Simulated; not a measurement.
# O3PbTi, r2SCAN +U: a self-consistent calculation at fixed positions

Program: an electronic-structure code (development build), plane waves with its own PAW datasets. The cell is strained, with displaced atoms. It was generated, and needn't be a real material.

## Input

Lengths are in Å, energies in eV and positions fractional. Keys for the starting density, mixing and convergence are left out.

```yaml
crystal:
  lattice:
    - [3.87034715, 0.04213055, 0.05571659]
    - [0.04213055, 4.0089158, -0.0031797]
    - [0.059012, -0.00336776, 4.11253859]
  atoms:
    - { symbol: O, position: [0.47886267, 0.01182553, 0.60396287] }
    - { symbol: O, position: [0.00721197, 0.5018684, 0.61049538] }
    - { symbol: O, position: [0.49855256, 0.50677544, 0.13585226] }
    - { symbol: Pb, position: [0.9964532, 0.99652636, 0.98494842] }
    - { symbol: Ti, position: [0.48821994, 0.51852759, 0.52683647] }
kpoints:
  mp_grid: { grid: [5, 5, 5], shift: [0.5, 0.5, 0.5] }
magnetization:
  spin_polarized: true
scf:
  occupations: { method: gaussian, width: 0.0302 }
hamiltonian:
  pseudopotentials: { kind: paw }
  xc: r2scan
  hubbard:
    projectors: all-electron-ortho-atomic
    sites: [{ species: Ti, l: d, u_eff: 2.18 }]
basis:
  ecutwfc: 500
```

## Result

- Free energy: -16133.5450 eV per cell, -3226.7090 eV per atom (its zero depends on the PAW datasets)
- Energy extrapolated to zero smearing: -16133.5450 eV per cell
- Valence electrons: 44
- k-points at the start of the run: 63
- Spin: collinear, with every site's spin moment under 0.01 μB

Electrons near each atom are the smooth valence density's integral over a sphere (radii in Å: O 0.95, Pb 1.40, Ti 1.40). The spheres may overlap, only waves up to 11 Å⁻¹ are summed, and the values aren't ionic charges.

| Atom | Electrons |
|---|---|
| O 1 | 5.74 |
| O 2 | 5.77 |
| O 3 | 5.87 |
| Pb 4 | 11.84 |
| Ti 5 | 12.53 |

Eigenvalues of the Hubbard occupation matrices (spin up; spin down):

- Ti 5 3d: 0.13 0.20 0.21 0.26 0.32; 0.13 0.20 0.21 0.26 0.32

Long-wave Fourier components of the smooth valence density, as the integral over the cell of the density times exp(-iG·r), in electrons:

| h k l | d, Å | Re | Im |
|---|---|---|---|
| 0 0 1 | 4.111 | -3.82 | 4.89 |
| 0 1 0 | 4.008 | -4.27 | 1.10 |
| 1 0 0 | 3.869 | -4.24 | -1.38 |
| 0 1 -1 | 2.873 | 10.7 | -2.97 |
| 0 1 1 | 2.867 | 11.0 | 2.37 |
| 1 0 1 | 2.859 | 11.6 | 4.25 |
| 1 1 0 | 2.814 | 9.37 | -0.11 |
| 1 0 -1 | 2.778 | 10.2 | -1.66 |
| 1 -1 0 | 2.754 | 9.14 | 0.78 |
| 1 1 1 | 2.343 | 8.00 | -5.60 |
| 1 -1 1 | 2.312 | 8.32 | -6.33 |
| 1 1 -1 | 2.301 | 7.97 | 6.30 |
| 1 -1 -1 | 2.265 | 7.43 | 5.35 |
| 0 0 2 | 2.056 | 9.98 | -10.2 |

This state isn't known to be the ground state.
